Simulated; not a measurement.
# InSe, PBE with spin-orbit coupling: a self-consistent calculation at fixed positions

Program: an electronic-structure code (development build), plane waves with its own PAW datasets. The cell is a known structure type with other elements put in, at an estimated volume, with no exact symmetry. It was generated, and needn't be a real material.

## Input

Lengths are in Å, energies in eV and positions fractional. Keys for the starting density, mixing and convergence are left out.

```yaml
crystal:
  lattice:
    - [-0.00673191, 3.0331223, 2.99863977]
    - [3.00889963, 0.000334, 2.99157386]
    - [3.00817664, 3.02533341, 0.00105699]
  atoms:
    - { symbol: In, position: [0.983656, 0.012986, 0.983208] }
    - { symbol: Se, position: [0.495087, 0.523345, 0.485969] }
kpoints:
  mp_grid: { grid: [5, 5, 5], shift: [0.0, 0.0, 0.5] }
magnetization:
  noncollinear: true
  spin_orbit: true
scf:
  occupations: { method: fermi_dirac, width: 0.011 }
hamiltonian:
  pseudopotentials: { kind: paw_fr }
  xc: pbe
basis:
  ecutwfc: 420
```

## Result

- Free energy: -11069.8732 eV per cell, -5534.9366 eV per atom (its zero depends on the PAW datasets)
- Energy extrapolated to zero smearing: -11069.8731 eV per cell
- Valence electrons: 29
- k-points at the start of the run: 63
- Spin: spinor wavefunctions, with every site's spin moment under 0.01 μB

Electrons near each atom are the smooth valence density's integral over a sphere (radii in Å: In 1.40, Se 1.40). The spheres may overlap, only waves up to 11 Å⁻¹ are summed, and the values aren't ionic charges.

| Atom | Electrons |
|---|---|
| In 1 | 11.26 |
| Se 2 | 14.91 |

Long-wave Fourier components of the smooth valence density, as its integral over the cell times exp(-iG·r), in electrons:

| h k l | d, Å | Re | Im |
|---|---|---|---|
| 1 0 0 | 3.486 | -3.48 | 0.50 |
| 1 1 1 | 3.476 | -3.50 | 1.39 |
| 0 1 0 | 3.475 | -3.34 | 1.05 |
| 0 0 1 | 3.474 | -3.43 | -0.16 |
| 1 0 1 | 3.029 | 18.3 | 2.86 |
| 0 1 1 | 3.012 | 18.4 | -0.46 |
| 1 1 0 | 2.995 | 18.3 | -1.11 |
| 1 -1 0 | 2.138 | 13.3 | 2.42 |
| 1 1 2 | 2.133 | 13.3 | 1.70 |
| 2 1 1 | 2.132 | 13.3 | 1.21 |
| 0 1 -1 | 2.127 | 13.1 | -2.88 |
| 1 0 -1 | 2.126 | 13.4 | -0.48 |
| 1 2 1 | 2.122 | 13.3 | -1.19 |
| 2 0 1 | 1.827 | -3.01 | 0.22 |

This state isn't known to be the ground state.
